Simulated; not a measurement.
# Sb4Na6, PBE: a self-consistent calculation at fixed positions

Program: an electronic-structure code (development build), plane waves with its own PAW datasets. The cell is a known structure type with other elements put in, at an estimated volume. It was generated, and needn't be a real material.

## Input

Lengths are in Å, energies in eV and positions fractional. Keys for the starting density, mixing and convergence are left out.

```yaml
crystal:
  lattice:
    - [4.358299, 4.463256, 0.0]
    - [4.358299, -4.463256, 0.0]
    - [2.302071, 0.0, -8.467183]
  atoms:
    - { symbol: Sb, position: [0.8777, 0.31344, 0.8396] }
    - { symbol: Sb, position: [0.68656, 0.1223, 0.6604] }
    - { symbol: Sb, position: [0.1223, 0.68656, 0.1604] }
    - { symbol: Sb, position: [0.31344, 0.8777, 0.3396] }
    - { symbol: Na, position: [0.75921, 0.66429, 0.51484] }
    - { symbol: Na, position: [0.33571, 0.24079, 0.98516] }
    - { symbol: Na, position: [0.24079, 0.33571, 0.48516] }
    - { symbol: Na, position: [0.66429, 0.75921, 0.01484] }
    - { symbol: Na, position: [0.16063, 0.83937, 0.75] }
    - { symbol: Na, position: [0.83937, 0.16063, 0.25] }
kpoints:
  mp_grid: { grid: [3, 3, 2], shift: [0.5, 0.5, 0.5] }
magnetization:
  spin_polarized: false
scf:
  occupations: { method: fermi_dirac }
  lower_state_search: "off"
hamiltonian:
  pseudopotentials: { kind: paw }
  xc: pbe
basis:
  ecutwfc: 420
```

## Result

- Free energy: -34859.2129 eV per cell, -3485.9213 eV per atom (its zero depends on the PAW datasets)
- Energy extrapolated to zero smearing: -34859.1563 eV per cell
- Valence electrons: 114
- k-points at the start of the run: 6
- Spin: not polarised

Electrons near each atom are the smooth valence density's integral over a sphere (radii in Å: Sb 1.40, Na 1.40). The spheres may overlap, only waves up to 11 Å⁻¹ are summed, and the values aren't ionic charges.

| Atom | Electrons |
|---|---|
| Sb 1 | 13.15 |
| Sb 2 | 13.15 |
| Sb 3 | 13.15 |
| Sb 4 | 13.15 |
| Na 5 | 8.19 |
| Na 6 | 8.19 |
| Na 7 | 8.19 |
| Na 8 | 8.19 |
| Na 9 | 8.17 |
| Na 10 | 8.17 |

Long-wave Fourier components of the smooth valence density, as its integral over the cell times exp(-iG·r), in electrons:

| h k l | d, Å | Re | Im |
|---|---|---|---|
| 0 1 0 | 6.122 | 9.90 | 0.00 |
| 1 0 0 | 6.122 | 9.90 | 0.00 |
| 0 1 1 | 5.483 | 15.3 | 0.00 |
| 1 0 1 | 5.483 | -15.3 | 0.00 |
| 0 1 -1 | 4.564 | -24.4 | 0.00 |
| 1 0 -1 | 4.564 | 24.4 | 0.00 |
| 1 -1 0 | 4.463 | -23.9 | 0.00 |
| 0 0 2 | 4.234 | -4.94 | 0.00 |
| 1 1 0 | 4.206 | 4.59 | 0.00 |
| 1 -1 1 | 3.948 | 0.42 | 0.00 |
| 1 -1 -1 | 3.948 | -0.42 | 0.00 |
| 0 1 2 | 3.842 | -7.78 | 0.00 |
| 1 0 2 | 3.842 | -7.78 | 0.00 |
| 1 1 2 | 3.474 | -12.8 | 0.00 |

This state isn't known to be the ground state.
